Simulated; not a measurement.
# Cl8Li6Ni, PBE: a self-consistent calculation at fixed positions

Program: an electronic-structure code (development build), plane waves with its own PAW datasets. The cell is a known structure type with other elements put in, then strained and with its atoms displaced. It was generated, and needn't be a real material.

## Input

Lengths are in Å, energies in eV and positions fractional. Keys for the starting density, mixing and convergence are left out.

```yaml
crystal:
  lattice:
    - [-0.001295, 5.091803, 5.099318]
    - [5.099629, 0.002118, 5.095905]
    - [5.105976, 5.094737, -0.004229]
  atoms:
    - { symbol: Cl, position: [0.755023, 0.247248, 0.240872] }
    - { symbol: Cl, position: [0.245447, 0.756378, 0.242429] }
    - { symbol: Cl, position: [0.239813, 0.763759, 0.755957] }
    - { symbol: Cl, position: [0.762313, 0.246163, 0.752158] }
    - { symbol: Cl, position: [0.239635, 0.240678, 0.761535] }
    - { symbol: Cl, position: [0.760708, 0.764774, 0.236358] }
    - { symbol: Cl, position: [0.248234, 0.251725, 0.240447] }
    - { symbol: Cl, position: [0.743435, 0.755055, 0.746973] }
    - { symbol: Li, position: [0.503893, 0.00058, 0.999649] }
    - { symbol: Li, position: [0.500301, 0.000672, 0.494596] }
    - { symbol: Li, position: [0.998134, 0.503662, 0.496998] }
    - { symbol: Li, position: [0.999297, 0.503033, 0.995098] }
    - { symbol: Li, position: [0.501254, 0.501301, 0.997179] }
    - { symbol: Li, position: [0.001242, 0.005716, 0.499726] }
    - { symbol: Ni, position: [0.001397, 0.998029, 0.002895] }
kpoints:
  mp_grid: { grid: [3, 3, 3], shift: [0.5, 0.0, 0.0] }
magnetization:
  spin_polarized: false
scf:
  occupations: { method: fermi_dirac }
  lower_state_search: "off"
hamiltonian:
  pseudopotentials: { kind: paw }
  xc: pbe
basis:
  ecutwfc: 420
```

## Result

- Free energy: -15726.8608 eV per cell, -1048.4574 eV per atom (its zero depends on the PAW datasets)
- Energy extrapolated to zero smearing: -15726.7426 eV per cell
- Valence electrons: 92
- k-points at the start of the run: 14
- Spin: not polarised

Electrons near each atom are the smooth valence density's integral over a sphere (radii in Å: Cl 1.28, Li 1.40, Ni 1.38). The spheres may overlap, only waves up to 11 Å⁻¹ are summed, and the values aren't ionic charges.

| Atom | Electrons |
|---|---|
| Cl 1 | 6.24 |
| Cl 2 | 6.24 |
| Cl 3 | 6.25 |
| Cl 4 | 6.25 |
| Cl 5 | 6.24 |
| Cl 6 | 6.25 |
| Cl 7 | 6.28 |
| Cl 8 | 6.28 |
| Li 9 | 2.69 |
| Li 10 | 2.67 |
| Li 11 | 2.66 |
| Li 12 | 2.68 |
| Li 13 | 2.68 |
| Li 14 | 2.67 |
| Ni 15 | 17.26 |

Long-wave Fourier components of the smooth valence density, as its integral over the cell times exp(-iG·r), in electrons:

| h k l | d, Å | Re | Im |
|---|---|---|---|
| 0 0 1 | 5.892 | 18.5 | -0.27 |
| 1 0 0 | 5.888 | 18.2 | -0.05 |
| 1 1 1 | 5.886 | 18.2 | -0.07 |
| 0 1 0 | 5.883 | 18.4 | 0.16 |
| 0 1 1 | 5.103 | 11.4 | -0.10 |
| 1 1 0 | 5.100 | 11.5 | -0.37 |
| 1 0 1 | 5.092 | 11.4 | -0.61 |
| 1 0 -1 | 3.610 | 10.7 | -0.32 |
| 1 1 2 | 3.607 | 10.6 | -0.08 |
| 1 2 1 | 3.605 | 10.8 | 0.91 |
| 0 1 -1 | 3.604 | 10.7 | 0.15 |
| 2 1 1 | 3.603 | 10.7 | 0.78 |
| 1 -1 0 | 3.603 | 10.7 | -0.07 |
| 0 1 2 | 3.079 | 13.0 | -0.43 |

This state isn't known to be the ground state.
